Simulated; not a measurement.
# Ge4Rh4Lu4, PBE: a self-consistent calculation at fixed positions

Program: an electronic-structure code (development build), plane waves with its own PAW datasets. The cell is strained, with displaced atoms. It was generated, and needn't be a real material.

## Input

Lengths are in Å, energies in eV and positions fractional. Keys for the starting density, mixing and convergence are left out.

```yaml
crystal:
  lattice:
    - [6.647178, 0.005129, 0.012781]
    - [0.00321, 4.110913, 0.01208]
    - [0.014217, 0.021469, 7.350331]
  atoms:
    - { symbol: Ge, position: [0.775099, 0.267495, 0.609159], spin: 0.0 }
    - { symbol: Ge, position: [0.707931, 0.72259, 0.105718], spin: 0.0 }
    - { symbol: Ge, position: [0.273244, 0.276616, 0.891657], spin: 0.0 }
    - { symbol: Ge, position: [0.202131, 0.757161, 0.406381], spin: 0.0 }
    - { symbol: Rh, position: [0.148158, 0.252479, 0.570863], spin: 1.0 }
    - { symbol: Rh, position: [0.348843, 0.755207, 0.044489], spin: 1.0 }
    - { symbol: Rh, position: [0.647754, 0.255929, 0.934655], spin: 1.0 }
    - { symbol: Rh, position: [0.854065, 0.71236, 0.441086], spin: 1.0 }
    - { symbol: Lu, position: [0.49505, 0.226733, 0.303214], spin: 0.0 }
    - { symbol: Lu, position: [0.009933, 0.750642, 0.79742], spin: 0.0 }
    - { symbol: Lu, position: [0.005595, 0.239019, 0.186073], spin: 0.0 }
    - { symbol: Lu, position: [0.488132, 0.751674, 0.69383], spin: 0.0 }
kpoints:
  mp_grid: { grid: [3, 5, 3], shift: [0.5, 0.0, 0.0] }
magnetization:
  spin_polarized: true
scf:
  occupations: { method: fermi_dirac }
hamiltonian:
  pseudopotentials: { kind: paw }
  xc: pbe
basis:
  ecutwfc: 420
```

## Result

- Free energy: -101730.9491 eV per cell, -8477.5791 eV per atom (its zero depends on the PAW datasets)
- Energy extrapolated to zero smearing: -101730.8618 eV per cell
- Valence electrons: 224
- k-points at the start of the run: 23
- Spin: collinear, with every site's spin moment under 0.01 μB

Electrons near each atom are the smooth valence density's integral over a sphere (radii in Å: Ge 1.40, Rh 1.40, Lu 1.40). The spheres may overlap, only waves up to 11 Å⁻¹ are summed, and the values aren't ionic charges.

| Atom | Electrons |
|---|---|
| Ge 1 | 13.51 |
| Ge 2 | 13.47 |
| Ge 3 | 13.62 |
| Ge 4 | 13.56 |
| Rh 5 | 16.67 |
| Rh 6 | 16.61 |
| Rh 7 | 16.58 |
| Rh 8 | 16.64 |
| Lu 9 | 22.98 |
| Lu 10 | 23.12 |
| Lu 11 | 22.99 |
| Lu 12 | 23.06 |

Long-wave Fourier components of the smooth valence density, as the integral over the cell of the density times exp(-iG·r), in electrons:

| h k l | d, Å | Re | Im |
|---|---|---|---|
| 0 0 1 | 7.350 | 0.40 | 4.90 |
| 1 0 0 | 6.647 | 0.99 | -4.85 |
| 1 0 1 | 4.940 | -7.36 | -0.20 |
| 1 0 -1 | 4.921 | -14.3 | -0.94 |
| 0 1 0 | 4.111 | -3.34 | -0.02 |
| 0 0 2 | 3.675 | -11.6 | -2.86 |
| 0 1 1 | 3.597 | -27.2 | -6.18 |
| 0 1 -1 | 3.579 | 27.3 | 1.59 |
| 1 1 0 | 3.499 | -0.75 | -4.28 |
| 1 -1 0 | 3.494 | -4.59 | -4.82 |
| 2 0 0 | 3.324 | 22.0 | -4.62 |
| 1 0 2 | 3.221 | 12.9 | -1.47 |
| 1 0 -2 | 3.211 | -12.8 | 2.73 |
| 1 1 1 | 3.168 | 4.49 | 4.60 |

This state isn't known to be the ground state.
